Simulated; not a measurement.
# O4Ca2Mn2Br2, PBE with spin-orbit coupling: a self-consistent calculation at fixed positions

Program: an electronic-structure code (development build), plane waves with its own PAW datasets. The cell is a known structure type with other elements put in, then strained and with its atoms displaced. It was generated, and needn't be a real material.

## Input

Lengths are in Å, energies in eV and positions fractional. Keys for the starting density, mixing and convergence are left out.

```yaml
crystal:
  lattice:
    - [0.025682, 3.966424, -0.045106]
    - [5.12559, -1.949671, 0.086039]
    - [1.987291, 0.11348, -8.83711]
  atoms:
    - { symbol: O, position: [0.652723, 0.356102, 0.950057] }
    - { symbol: O, position: [0.30532, 0.631393, 0.051061] }
    - { symbol: Ca, position: [0.571652, 0.22307, 0.710306] }
    - { symbol: Ca, position: [0.380458, 0.795814, 0.290303] }
    - { symbol: Mn, position: [0.125831, 0.26895, 0.009078] }
    - { symbol: Mn, position: [0.853813, 0.720697, 0.001817] }
    - { symbol: Br, position: [0.341862, 0.658001, 0.610477] }
    - { symbol: Br, position: [0.645765, 0.314475, 0.373586] }
    - { symbol: O, position: [0.998224, 0.041029, 0.839933] }
    - { symbol: O, position: [0.96715, 0.922345, 0.169949] }
kpoints:
  mp_grid: { grid: [5, 4, 2], shift: [0.5, 0.5, 0.0] }
magnetization:
  noncollinear: true
  spin_orbit: true
scf:
  occupations: { method: fermi_dirac, width: 0.1092 }
hamiltonian:
  pseudopotentials: { kind: paw_fr }
  xc: pbe
basis:
  ecutwfc: 420
```

## Result

- Free energy: -19275.5922 eV per cell, -1927.5592 eV per atom (its zero depends on the PAW datasets)
- Energy extrapolated to zero smearing: -19275.3767 eV per cell
- Valence electrons: 88
- k-points at the start of the run: 20
- Spin: spinor wavefunctions, with every site's spin moment under 0.01 μB

Electrons near each atom are the smooth valence density's integral over a sphere (radii in Å: O 0.95, Ca 1.40, Mn 1.40, Br 1.40). The spheres may overlap, only waves up to 11 Å⁻¹ are summed, and the values aren't ionic charges.

| Atom | Electrons |
|---|---|
| O 1 | 5.60 |
| O 2 | 5.61 |
| Ca 3 | 8.45 |
| Ca 4 | 8.52 |
| Mn 5 | 14.61 |
| Mn 6 | 14.73 |
| Br 7 | 6.16 |
| Br 8 | 6.14 |
| O 9 | 5.59 |
| O 10 | 5.62 |

Long-wave Fourier components of the smooth valence density, as its integral over the cell times exp(-iG·r), in electrons:

| h k l | d, Å | Re | Im |
|---|---|---|---|
| 0 0 1 | 8.859 | 31.5 | -1.67 |
| 0 1 0 | 5.027 | -2.16 | 0.13 |
| 0 1 1 | 4.822 | 11.0 | -0.60 |
| 0 0 2 | 4.430 | 15.9 | -1.24 |
| 0 1 -1 | 4.029 | -15.6 | 0.78 |
| 0 1 2 | 3.729 | -8.56 | 1.86 |
| 1 0 0 | 3.699 | 5.10 | -0.39 |
| 1 -1 0 | 3.679 | 7.77 | -1.75 |
| 1 0 1 | 3.538 | 16.2 | -0.03 |
| 1 -1 -1 | 3.465 | 15.7 | -1.44 |
| 1 -1 1 | 3.334 | 24.4 | 1.92 |
| 1 0 -1 | 3.301 | 25.2 | 3.16 |
| 0 1 -2 | 3.027 | -20.3 | -2.00 |
| 1 0 2 | 2.986 | 7.32 | -0.31 |

A later search on this cell and these settings reached a state 311 meV per atom lower, so the state above isn't the ground state.
